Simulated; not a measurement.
# KGdBa2, r2SCAN: a self-consistent calculation at fixed positions

Program: an electronic-structure code (development build), plane waves with its own PAW datasets. The cell is a known structure type with other elements put in, at an estimated volume. It was generated, and needn't be a real material.

## Input

Lengths are in Å, energies in eV and positions fractional. Keys for the starting density, mixing and convergence are left out.

```yaml
crystal:
  lattice:
    - [2.20496, 3.819092, 0.0]
    - [-2.20496, 3.819092, 0.0]
    - [0.0, -2.546061, 7.902004]
  atoms:
    - { symbol: K, position: [0.0, 0.0, 0.0] }
    - { symbol: Gd, position: [0.5, 0.5, 0.5] }
    - { symbol: Ba, position: [0.2416, 0.2416, 0.7248] }
    - { symbol: Ba, position: [0.7584, 0.7584, 0.2752] }
kpoints:
  mp_grid: { grid: [5, 5, 3], shift: [0.5, 0.5, 0.0] }
magnetization:
  spin_polarized: false
scf:
  occupations: { method: fermi_dirac }
  lower_state_search: standard
hamiltonian:
  pseudopotentials: { kind: paw }
  xc: r2scan
basis:
  ecutwfc: 500
```

## Result

- Free energy: -22806.3422 eV per cell, -5701.5855 eV per atom (its zero depends on the PAW datasets)
- Energy extrapolated to zero smearing: -22806.2710 eV per cell
- Valence electrons: 47
- k-points at the start of the run: 24
- Spin: not polarised

Electrons near each atom are the smooth valence density's integral over a sphere (radii in Å: K 1.40, Gd 1.40, Ba 1.40). The spheres may overlap, only waves up to 11 Å⁻¹ are summed, and the values aren't ionic charges.

| Atom | Electrons |
|---|---|
| K 1 | 7.94 |
| Gd 2 | 16.10 |
| Ba 3 | 7.53 |
| Ba 4 | 7.53 |

Long-wave Fourier components of the smooth valence density, as its integral over the cell times exp(-iG·r), in electrons:

| h k l | d, Å | Re | Im |
|---|---|---|---|
| 0 0 1 | 7.902 | -11.1 | 0.00 |
| 0 0 2 | 3.951 | 9.23 | 0.00 |
| 0 1 0 | 3.771 | -6.04 | 0.00 |
| 1 1 -1 | 3.771 | -6.03 | 0.00 |
| 1 0 0 | 3.771 | -6.04 | 0.00 |
| 1 1 0 | 3.635 | 8.83 | 0.00 |
| 0 1 -1 | 3.635 | 8.82 | 0.00 |
| 1 0 -1 | 3.635 | 8.82 | 0.00 |
| 0 1 1 | 3.210 | 23.5 | 0.00 |
| 1 1 -2 | 3.210 | 23.4 | 0.00 |
| 1 0 1 | 3.210 | 23.5 | 0.00 |
| 0 1 -2 | 2.974 | -3.74 | 0.00 |
| 1 1 1 | 2.974 | -3.75 | 0.00 |
| 1 0 -2 | 2.974 | -3.74 | 0.00 |

This state isn't known to be the ground state.
